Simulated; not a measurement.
# Co4C4O12, PBE +U: a self-consistent calculation at fixed positions

Program: an electronic-structure code (development build), plane waves with its own PAW datasets. The cell is a known structure type with other elements put in, at an estimated volume. It was generated, and needn't be a real material.

## Input

Lengths are in Å, energies in eV and positions fractional. Keys for the starting density, mixing and convergence are left out.

```yaml
crystal:
  lattice:
    - [2.34727694, 4.06560908, 0.0]
    - [-4.69455589, 5.42081178, 5.12975925]
    - [2.34727694, 1.35520269, 5.12975925]
  atoms:
    - { symbol: Co, position: [0.0, 0.0, 0.0] }
    - { symbol: Co, position: [0.5, 0.5, 0.5] }
    - { symbol: Co, position: [0.25, 0.25, 0.25] }
    - { symbol: Co, position: [0.75, 0.75, 0.75] }
    - { symbol: C, position: [0.125, 0.625, 0.125] }
    - { symbol: C, position: [0.625, 0.125, 0.625] }
    - { symbol: C, position: [0.375, 0.875, 0.375] }
    - { symbol: C, position: [0.875, 0.375, 0.875] }
    - { symbol: O, position: [0.262135, 0.487865, 0.262135] }
    - { symbol: O, position: [0.762135, 0.987865, 0.762135] }
    - { symbol: O, position: [0.262135, 0.762135, 0.987865] }
    - { symbol: O, position: [0.762135, 0.262135, 0.487865] }
    - { symbol: O, position: [0.35073, 0.125, 0.625] }
    - { symbol: O, position: [0.85073, 0.625, 0.125] }
    - { symbol: O, position: [0.237865, 0.012135, 0.237865] }
    - { symbol: O, position: [0.737865, 0.512135, 0.737865] }
    - { symbol: O, position: [0.237865, 0.737865, 0.512135] }
    - { symbol: O, position: [0.737865, 0.237865, 0.012135] }
    - { symbol: O, position: [0.14927, 0.375, 0.875] }
    - { symbol: O, position: [0.64927, 0.875, 0.375] }
kpoints:
  mp_grid: { grid: [4, 3, 4], shift: [0.5, 0.5, 0.0] }
magnetization:
  spin_polarized: true
scf:
  occupations: { method: fermi_dirac, width: 0.0418 }
hamiltonian:
  pseudopotentials: { kind: paw }
  xc: pbe
  hubbard:
    projectors: all-electron-ortho-atomic
    sites: [{ species: Co, l: d, u_eff: 3.65 }]
basis:
  ecutwfc: 420
```

## Result

- Free energy: -28307.3906 eV per cell, -1415.3695 eV per atom (its zero depends on the PAW datasets)
- Energy extrapolated to zero smearing: -28307.3906 eV per cell
- Valence electrons: 156
- k-points at the start of the run: 24
- Spin: collinear
- Total spin moment of the cell: about 0.0 μB

Electrons near each atom are the smooth valence density's integral over a sphere (radii in Å: Co 1.39, C 1.06, O 0.95). The spheres may overlap, only waves up to 11 Å⁻¹ are summed, and the values aren't ionic charges. The spin moments are the program's own, from other spheres that don't overlap.

| Atom | Electrons | Spin moment, μB |
|---|---|---|
| Co 1 | 16.20 | -2.62 |
| Co 2 | 16.20 | -2.62 |
| Co 3 | 16.20 | 2.62 |
| Co 4 | 16.20 | 2.62 |
| C 5 | 5.94 | 0.00 |
| C 6 | 5.94 | 0.00 |
| C 7 | 5.94 | 0.00 |
| C 8 | 5.94 | 0.00 |
| O 9 | 5.98 | 0.00 |
| O 10 | 5.98 | 0.00 |
| O 11 | 5.98 | 0.00 |
| O 12 | 5.98 | 0.00 |
| O 13 | 5.98 | 0.00 |
| O 14 | 5.98 | 0.00 |
| O 15 | 5.98 | 0.00 |
| O 16 | 5.98 | 0.00 |
| O 17 | 5.98 | 0.00 |
| O 18 | 5.98 | 0.00 |
| O 19 | 5.98 | 0.00 |
| O 20 | 5.98 | 0.00 |

Long-wave Fourier components of the smooth valence density, as its integral over the cell times exp(-iG·r), in electrons:

| h k l | d, Å | Re | Im |
|---|---|---|---|
| 1 2 1 | 3.595 | 30.5 | 0.00 |
| 1 -1 0 | 3.595 | 30.5 | 0.00 |
| 0 1 -1 | 3.595 | 30.5 | 0.00 |
| 1 1 2 | 2.794 | 67.0 | 0.00 |
| 1 0 -1 | 2.794 | 67.0 | 0.00 |
| 0 3 1 | 2.794 | 67.0 | 0.00 |
| 0 2 2 | 2.565 | -8.73 | 0.00 |
| 2 1 1 | 2.347 | 30.3 | 0.00 |
| 1 3 0 | 2.347 | 30.3 | 0.00 |
| 1 -2 1 | 2.347 | 30.3 | 0.00 |
| 2 0 0 | 2.134 | -30.0 | 0.00 |
| 2 2 2 | 2.134 | 30.0 | 0.00 |
| 1 4 1 | 2.134 | -30.0 | 0.00 |
| 1 -3 0 | 2.134 | 30.0 | 0.00 |

This state isn't known to be the ground state.
